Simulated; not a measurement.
# Os4, r2SCAN +U with spin-orbit coupling: a self-consistent calculation at fixed positions

Program: an electronic-structure code (development build), plane waves with its own PAW datasets. The cell is strained, with displaced atoms. It was generated, and needn't be a real material.

## Input

Lengths are in Å, energies in eV and positions fractional. Keys for the starting density, mixing and convergence are left out.

```yaml
crystal:
  lattice:
    - [4.22494, 2.441005, -0.003708]
    - [-1.408277, 2.440942, -0.003018]
    - [-0.000545, -0.005821, 4.44209]
  atoms:
    - { symbol: Os, position: [0.223563, 0.477554, 0.277106] }
    - { symbol: Os, position: [0.673109, 0.942612, 0.255001] }
    - { symbol: Os, position: [0.31777, 0.015384, 0.733122] }
    - { symbol: Os, position: [0.813702, 0.469969, 0.754673] }
kpoints:
  mp_grid: { grid: [4, 6, 4], shift: [0.5, 0.5, 0.0] }
magnetization:
  noncollinear: true
  spin_orbit: true
scf:
  occupations: { method: cold, width: 0.0321 }
hamiltonian:
  pseudopotentials: { kind: paw_fr }
  xc: r2scan
  hubbard:
    projectors: all-electron-ortho-atomic
    sites: [{ species: Os, l: d, u_eff: 3.91 }]
basis:
  ecutwfc: 500
```

## Result

- Free energy: -45473.9930 eV per cell, -11368.4982 eV per atom (its zero depends on the PAW datasets)
- Energy extrapolated to zero smearing: -45473.9930 eV per cell
- Valence electrons: 64
- k-points at the start of the run: 48
- Spin: spinor wavefunctions, with every site's spin moment under 0.01 μB

Electrons near each atom are the smooth valence density's integral over a sphere (radii in Å: Os 1.40). The spheres may overlap, only waves up to 11 Å⁻¹ are summed, and the values aren't ionic charges.

| Atom | Electrons |
|---|---|
| Os 1 | 15.09 |
| Os 2 | 15.00 |
| Os 3 | 15.08 |
| Os 4 | 14.89 |

Eigenvalues of the Hubbard occupation matrices (spin and orbital together):

- Os 1 5d: 0.61 0.61 0.64 0.64 0.66 0.66 0.77 0.77 0.78 0.78
- Os 2 5d: 0.62 0.62 0.64 0.64 0.65 0.65 0.77 0.77 0.78 0.78
- Os 3 5d: 0.62 0.62 0.63 0.63 0.66 0.66 0.77 0.77 0.79 0.79
- Os 4 5d: 0.60 0.60 0.63 0.63 0.66 0.66 0.78 0.78 0.79 0.79

Long-wave Fourier components of the smooth valence density, as its integral over the cell times exp(-iG·r), in electrons:

| h k l | d, Å | Re | Im |
|---|---|---|---|
| 1 0 0 | 4.879 | -4.12 | -1.15 |
| 0 0 1 | 4.442 | -3.40 | 0.12 |
| 1 0 -1 | 3.287 | 1.44 | -0.17 |
| 1 0 1 | 3.282 | -0.60 | 5.43 |
| 0 1 0 | 2.818 | -0.35 | -0.62 |
| 1 1 0 | 2.441 | -12.4 | -1.59 |
| 2 0 0 | 2.440 | -20.2 | 2.28 |
| 1 -1 0 | 2.440 | -7.15 | 1.50 |
| 0 1 -1 | 2.382 | -3.38 | -0.23 |
| 0 1 1 | 2.377 | 3.42 | 0.47 |
| 0 0 2 | 2.221 | -23.8 | 1.49 |
| 1 1 -1 | 2.142 | -19.0 | -2.62 |
| 2 0 -1 | 2.140 | 16.3 | -0.72 |
| 1 -1 1 | 2.139 | 21.6 | -4.88 |

A later search on this cell and these settings reached a lower state, so the state above isn't the ground state.
